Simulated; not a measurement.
# F9Mo3, r2SCAN: a self-consistent calculation at fixed positions

Program: an electronic-structure code (development build), plane waves with its own PAW datasets. The cell is a slab in vacuum. It was generated, and needn't be a real material.

## Input

Lengths are in Å, energies in eV and positions fractional. Keys for the starting density, mixing and convergence are left out.

```yaml
crystal:
  lattice:
    - [3.996588, 0.0, 0.0]
    - [-0.066994, -3.932427, 0.0]
    - [0.0, 0.0, 27.03142876]
  atoms:
    - { symbol: F, position: [0.027154, 0.507269, 0.39409316] }
    - { symbol: F, position: [0.998508, 0.438186, 0.53347161] }
    - { symbol: F, position: [0.096397, 0.472669, 0.68221901] }
    - { symbol: F, position: [0.526806, 0.924874, 0.38612872] }
    - { symbol: F, position: [0.586869, 0.932698, 0.53780316] }
    - { symbol: F, position: [0.650457, 0.947178, 0.67253104] }
    - { symbol: F, position: [0.004106, 0.964049, 0.31444879] }
    - { symbol: F, position: [0.037281, 0.953075, 0.46569893] }
    - { symbol: F, position: [0.132459, 0.927823, 0.60547775] }
    - { symbol: Mo, position: [0.013202, 0.001233, 0.38442912] }
    - { symbol: Mo, position: [0.052944, 0.938166, 0.53664112] }
    - { symbol: Mo, position: [0.088105, 0.958295, 0.68555121] }
kpoints:
  mp_grid: { grid: [5, 5, 1], shift: [0.5, 0.0, 0.0] }
magnetization:
  spin_polarized: false
scf:
  occupations: { method: fermi_dirac, width: 0.0145 }
  lower_state_search: "off"
hamiltonian:
  pseudopotentials: { kind: paw }
  xc: r2scan
efield:
  axis: 3
  dipole_correction: true
  amplitude: -0.224
basis:
  ecutwfc: 500
```

## Result

- Free energy: -22187.2148 eV per cell, -1848.9346 eV per atom (its zero depends on the PAW datasets)
- Energy extrapolated to zero smearing: -22187.2069 eV per cell
- Valence electrons: 105
- k-points at the start of the run: 13
- Spin: not polarised

Electrons near each atom are the smooth valence density's integral over a sphere (radii in Å: F 0.96, Mo 1.40). The spheres may overlap, only waves up to 11 Å⁻¹ are summed, and the values aren't ionic charges.

| Atom | Electrons |
|---|---|
| F 1 | 6.80 |
| F 2 | 6.82 |
| F 3 | 6.81 |
| F 4 | 6.79 |
| F 5 | 6.82 |
| F 6 | 6.85 |
| F 7 | 6.69 |
| F 8 | 6.78 |
| F 9 | 6.80 |
| Mo 10 | 12.93 |
| Mo 11 | 13.38 |
| Mo 12 | 13.12 |

Long-wave Fourier components of the smooth valence density, as the integral over the cell of the density times exp(-iG·r), in electrons:

| h k l | d, Å | Re | Im |
|---|---|---|---|
| 0 0 1 | 27.031 | -74.9 | 9.83 |
| 0 0 2 | 13.516 | 14.1 | -4.59 |
| 0 0 3 | 9.011 | 22.3 | -8.39 |
| 0 0 4 | 6.758 | -14.1 | 7.85 |
| 0 0 5 | 5.406 | -10.5 | 13.7 |
| 0 0 6 | 4.505 | 15.9 | -39.0 |
| 1 0 0 | 3.996 | 45.0 | -10.4 |
| 1 0 1 | 3.953 | -26.5 | 7.14 |
| 1 0 -1 | 3.953 | -37.1 | 6.02 |
| 0 1 0 | 3.932 | 43.6 | 16.0 |
| 0 1 1 | 3.892 | -32.7 | -10.9 |
| 0 1 -1 | 3.892 | -28.7 | -12.5 |
| 0 0 7 | 3.862 | -0.29 | 44.7 |
| 1 0 2 | 3.832 | 1.04 | 1.97 |

This state isn't known to be the ground state.
